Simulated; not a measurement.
# I2Sb2Se4Hf2, a composed functional: a self-consistent calculation at fixed positions

Program: an electronic-structure code (development build), plane waves with its own PAW datasets. The cell is a known structure type with other elements put in, at an estimated volume. It was generated, and needn't be a real material.

## Input

Lengths are in Å, energies in eV and positions fractional. Keys for the starting density, mixing and convergence are left out.

```yaml
crystal:
  lattice:
    - [0.0, 4.078261, 0.0]
    - [6.729398, -2.03913, 0.0]
    - [0.226321, 0.0, -10.208556]
  atoms:
    - { symbol: I, position: [0.36336, 0.72672, 0.9229] }
    - { symbol: I, position: [0.63664, 0.27328, 0.0771] }
    - { symbol: Sb, position: [0.29385, 0.5877, 0.31524] }
    - { symbol: Sb, position: [0.70615, 0.4123, 0.68476] }
    - { symbol: Se, position: [0.07442, 0.14884, 0.74199] }
    - { symbol: Se, position: [0.92558, 0.85116, 0.25801] }
    - { symbol: Se, position: [0.3611, 0.7222, 0.55477] }
    - { symbol: Se, position: [0.6389, 0.2778, 0.44523] }
    - { symbol: Hf, position: [0.0, 0.0, 0.5] }
    - { symbol: Hf, position: [0.0, 0.0, 0.0] }
kpoints:
  mp_grid: { grid: [3, 2, 1], shift: [0, 0, 0] }
magnetization:
  spin_polarized: false
scf:
  occupations: { method: fermi_dirac }
hamiltonian:
  pseudopotentials: { kind: paw }
  xc:
    exchange: hjs_pbesol
    correlation: pbesol
    exx: { coeff: 0.268, omega: 0.163 }
basis:
  ecutwfc: 420
```

## Result

The hybrid ran on the mesh above. Its free energy and density were then corrected to a 5×3×2 mesh, by adding the change that a PBEsol run showed between the two meshes.

- Free energy: -80817.8347 eV per cell, -8081.7835 eV per atom (its zero depends on the PAW datasets)
- Valence electrons: 180
- k-points at the start of the run: 4
- Spin: not polarised

Electrons near each atom are the smooth valence density's integral over a sphere (radii in Å: I 1.40, Sb 1.40, Se 1.40, Hf 1.40). The spheres may overlap, only waves up to 11 Å⁻¹ are summed, and the values aren't ionic charges.

| Atom | Electrons |
|---|---|
| I 1 | 15.15 |
| I 2 | 15.15 |
| Sb 3 | 12.95 |
| Sb 4 | 12.95 |
| Se 5 | 15.09 |
| Se 6 | 15.09 |
| Se 7 | 15.06 |
| Se 8 | 15.06 |
| Hf 9 | 23.78 |
| Hf 10 | 23.83 |

Long-wave Fourier components of the smooth valence density, as its integral over the cell times exp(-iG·r), in electrons:

| h k l | d, Å | Re | Im |
|---|---|---|---|
| 0 0 1 | 10.209 | -13.2 | 0.00 |
| 0 1 0 | 6.728 | 32.6 | 0.00 |
| 0 1 1 | 5.676 | 20.6 | 0.00 |
| 0 1 -1 | 5.561 | -3.48 | 0.00 |
| 0 0 2 | 5.104 | 37.2 | 0.00 |
| 0 1 2 | 4.111 | 17.9 | 0.00 |
| 0 1 -2 | 4.024 | 47.2 | 0.00 |
| 1 0 0 | 3.903 | 24.4 | 0.00 |
| 1 -1 0 | 3.903 | 24.4 | 0.00 |
| 1 0 1 | 3.653 | 9.82 | 0.00 |
| 1 -1 -1 | 3.653 | 9.78 | 0.00 |
| 1 0 -1 | 3.638 | -5.23 | 0.00 |
| 1 -1 1 | 3.638 | -5.21 | 0.00 |
| 0 0 3 | 3.403 | 12.4 | 0.00 |

This state isn't known to be the ground state.
